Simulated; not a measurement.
# Ga2Sn2P2, r2SCAN: a self-consistent calculation at fixed positions

Program: an electronic-structure code (development build), plane waves with its own PAW datasets. The cell is a known structure type with other elements put in, at an estimated volume. It was generated, and needn't be a real material.

## Input

Lengths are in Å, energies in eV and positions fractional. Keys for the starting density, mixing and convergence are left out.

```yaml
crystal:
  lattice:
    - [3.803315, 0.0, 0.0]
    - [0.0, 3.803315, 0.0]
    - [0.0, 0.0, 7.801412]
  atoms:
    - { symbol: Ga, position: [0.25, 0.25, 0.67362] }
    - { symbol: Ga, position: [0.75, 0.75, 0.32638] }
    - { symbol: Sn, position: [0.25, 0.25, 0.0516] }
    - { symbol: Sn, position: [0.75, 0.75, 0.9484] }
    - { symbol: P, position: [0.25, 0.25, 0.3395] }
    - { symbol: P, position: [0.75, 0.75, 0.6605] }
kpoints:
  mp_grid: { grid: [5, 5, 3], shift: [0.0, 0.0, 0.5] }
magnetization:
  spin_polarized: false
scf:
  occupations: { method: cold, width: 0.2274 }
  lower_state_search: "off"
hamiltonian:
  pseudopotentials: { kind: paw }
  xc: r2scan
basis:
  ecutwfc: 500
```

## Result

- Free energy: -21173.9294 eV per cell, -3528.9882 eV per atom (its zero depends on the PAW datasets)
- Energy extrapolated to zero smearing: -21173.9197 eV per cell
- Valence electrons: 64
- k-points at the start of the run: 12
- Spin: not polarised

Electrons near each atom are the smooth valence density's integral over a sphere (radii in Å: Ga 1.40, Sn 1.40, P 1.39). The spheres may overlap, only waves up to 11 Å⁻¹ are summed, and the values aren't ionic charges.

| Atom | Electrons |
|---|---|
| Ga 1 | 11.91 |
| Ga 2 | 11.91 |
| Sn 3 | 12.64 |
| Sn 4 | 12.64 |
| P 5 | 4.75 |
| P 6 | 4.75 |

Long-wave Fourier components of the smooth valence density, as its integral over the cell times exp(-iG·r), in electrons:

| h k l | d, Å | Re | Im |
|---|---|---|---|
| 0 0 1 | 7.801 | 8.24 | 0.00 |
| 0 0 2 | 3.901 | 1.57 | 0.00 |
| 0 1 1 | 3.419 | 7.53 | 0.00 |
| 0 1 -1 | 3.419 | -7.53 | 0.00 |
| 1 0 1 | 3.419 | 7.53 | 0.00 |
| 1 0 -1 | 3.419 | -7.53 | 0.00 |
| 0 1 2 | 2.723 | -20.5 | 0.00 |
| 0 1 -2 | 2.723 | 20.5 | 0.00 |
| 1 0 2 | 2.723 | -20.5 | 0.00 |
| 1 0 -2 | 2.723 | 20.5 | 0.00 |
| 1 1 0 | 2.689 | -34.5 | 0.00 |
| 1 -1 0 | 2.689 | 34.5 | 0.00 |
| 0 0 3 | 2.600 | 27.2 | 0.00 |
| 1 1 1 | 2.542 | -4.49 | 0.00 |

This state isn't known to be the ground state.
